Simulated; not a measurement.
# Ir2Nb2, r2SCAN: a self-consistent calculation at fixed positions

Program: an electronic-structure code (development build), plane waves with its own PAW datasets. The cell matches entry 1538113 of the Crystallography Open Database, at 1.044 times its volume per atom.

## Input

Lengths are in Å, energies in eV and positions fractional. Keys for the starting density, mixing and convergence are left out.

```yaml
crystal:
  lattice:
    - [4.08929087, 0.0, 0.0]
    - [0.0, 4.08929087, 0.0]
    - [0.0, 0.0, 3.91683256]
  atoms:
    - { symbol: Ir, position: [0.5, 0.5, 0.0], spin: 1.0 }
    - { symbol: Ir, position: [0.0, 0.0, 0.0], spin: -1.0 }
    - { symbol: Nb, position: [0.0, 0.5, 0.5], spin: 1.0 }
    - { symbol: Nb, position: [0.5, 0.0, 0.5], spin: -1.0 }
kpoints:
  mp_grid: { grid: [5, 5, 5], shift: [0.5, 0.5, 0.0] }
magnetization:
  spin_polarized: true
scf:
  occupations: { method: fermi_dirac }
hamiltonian:
  pseudopotentials: { kind: paw }
  xc: r2scan
basis:
  ecutwfc: 500
```

## Result

- Free energy: -33027.0744 eV per cell, -8256.7686 eV per atom (its zero depends on the PAW datasets)
- Energy extrapolated to zero smearing: -33027.0278 eV per cell
- Valence electrons: 60
- k-points at the start of the run: 27
- Spin: collinear, with every site's spin moment under 0.01 μB

Electrons near each atom are the smooth valence density's integral over a sphere (radii in Å: Ir 1.40, Nb 1.40). The spheres may overlap, only waves up to 11 Å⁻¹ are summed, and the values aren't ionic charges.

| Atom | Electrons |
|---|---|
| Ir 1 | 16.11 |
| Ir 2 | 16.11 |
| Nb 3 | 11.42 |
| Nb 4 | 11.42 |

Long-wave Fourier components of the smooth valence density, as its integral over the cell times exp(-iG·r), in electrons:

| h k l | d, Å | Re | Im |
|---|---|---|---|
| 0 0 1 | 3.917 | 7.30 | 0.00 |
| 1 1 0 | 2.892 | 6.31 | 0.00 |
| 1 -1 0 | 2.892 | 6.31 | 0.00 |
| 1 1 1 | 2.326 | 24.1 | 0.00 |
| 1 1 -1 | 2.326 | 24.1 | 0.00 |
| 1 -1 1 | 2.326 | 24.1 | 0.00 |
| 1 -1 -1 | 2.326 | 24.1 | 0.00 |
| 0 2 0 | 2.045 | 19.4 | 0.00 |
| 2 0 0 | 2.045 | 19.4 | 0.00 |
| 0 0 2 | 1.958 | 17.9 | 0.00 |
| 0 2 1 | 1.812 | 3.32 | 0.00 |
| 0 2 -1 | 1.812 | 3.32 | 0.00 |
| 2 0 1 | 1.812 | 3.32 | 0.00 |
| 2 0 -1 | 1.812 | 3.32 | 0.00 |

This state isn't known to be the ground state.
